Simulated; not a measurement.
# Lu4Hf4Pt4, r2SCAN: a self-consistent calculation at fixed positions

Program: an electronic-structure code (development build), plane waves with its own PAW datasets. The cell is a known structure type with other elements put in, at an estimated volume. It was generated, and needn't be a real material.

## Input

Lengths are in Å, energies in eV and positions fractional. Keys for the starting density, mixing and convergence are left out.

```yaml
crystal:
  lattice:
    - [7.017541, 0.0, 0.0]
    - [0.0, 4.160805, 0.0]
    - [0.0, 0.0, 8.043008]
  atoms:
    - { symbol: Lu, position: [0.7573, 0.25, 0.6223] }
    - { symbol: Lu, position: [0.7427, 0.75, 0.1223] }
    - { symbol: Lu, position: [0.2573, 0.25, 0.8777] }
    - { symbol: Lu, position: [0.2427, 0.75, 0.3777] }
    - { symbol: Hf, position: [0.0257, 0.25, 0.1779] }
    - { symbol: Hf, position: [0.4743, 0.75, 0.6779] }
    - { symbol: Hf, position: [0.5257, 0.25, 0.3221] }
    - { symbol: Hf, position: [0.9743, 0.75, 0.8221] }
    - { symbol: Pt, position: [0.1448, 0.25, 0.5631] }
    - { symbol: Pt, position: [0.3552, 0.75, 0.0631] }
    - { symbol: Pt, position: [0.6448, 0.25, 0.9369] }
    - { symbol: Pt, position: [0.8552, 0.75, 0.4369] }
kpoints:
  mp_grid: { grid: [3, 4, 3], shift: [0.5, 0.5, 0.5] }
magnetization:
  spin_polarized: false
scf:
  occupations: { method: fermi_dirac, width: 0.1176 }
  lower_state_search: "off"
hamiltonian:
  pseudopotentials: { kind: paw }
  xc: r2scan
basis:
  ecutwfc: 500
```

## Result

- Free energy: -172057.0321 eV per cell, -14338.0860 eV per atom (its zero depends on the PAW datasets)
- Energy extrapolated to zero smearing: -172056.7932 eV per cell
- Valence electrons: 276
- k-points at the start of the run: 8
- Spin: not polarised

Electrons near each atom are the smooth valence density's integral over a sphere (radii in Å: Lu 1.40, Hf 1.40, Pt 1.40). The spheres may overlap, only waves up to 11 Å⁻¹ are summed, and the values aren't ionic charges.

| Atom | Electrons |
|---|---|
| Lu 1 | 23.40 |
| Lu 2 | 23.40 |
| Lu 3 | 23.40 |
| Lu 4 | 23.40 |
| Hf 5 | 23.90 |
| Hf 6 | 23.90 |
| Hf 7 | 23.90 |
| Hf 8 | 23.90 |
| Pt 9 | 17.18 |
| Pt 10 | 17.18 |
| Pt 11 | 17.18 |
| Pt 12 | 17.18 |

Long-wave Fourier components of the smooth valence density, as its integral over the cell times exp(-iG·r), in electrons:

| h k l | d, Å | Re | Im |
|---|---|---|---|
| 1 0 1 | 5.288 | 1.46 | 0.00 |
| 1 0 -1 | 5.288 | 1.46 | 0.00 |
| 0 0 2 | 4.021 | -9.50 | 0.00 |
| 0 1 1 | 3.696 | 2.91 | 0.00 |
| 0 1 -1 | 3.696 | -2.91 | 0.00 |
| 2 0 0 | 3.509 | -14.7 | 0.00 |
| 1 0 2 | 3.489 | 37.2 | 0.00 |
| 1 0 -2 | 3.489 | -37.2 | 0.00 |
| 1 1 1 | 3.270 | -22.8 | 0.00 |
| 1 1 -1 | 3.270 | -22.8 | 0.00 |
| 1 -1 1 | 3.270 | 22.8 | 0.00 |
| 1 -1 -1 | 3.270 | 22.8 | 0.00 |
| 2 0 1 | 3.216 | -7.85 | 0.00 |
| 2 0 -1 | 3.216 | 7.85 | 0.00 |

This state isn't known to be the ground state.
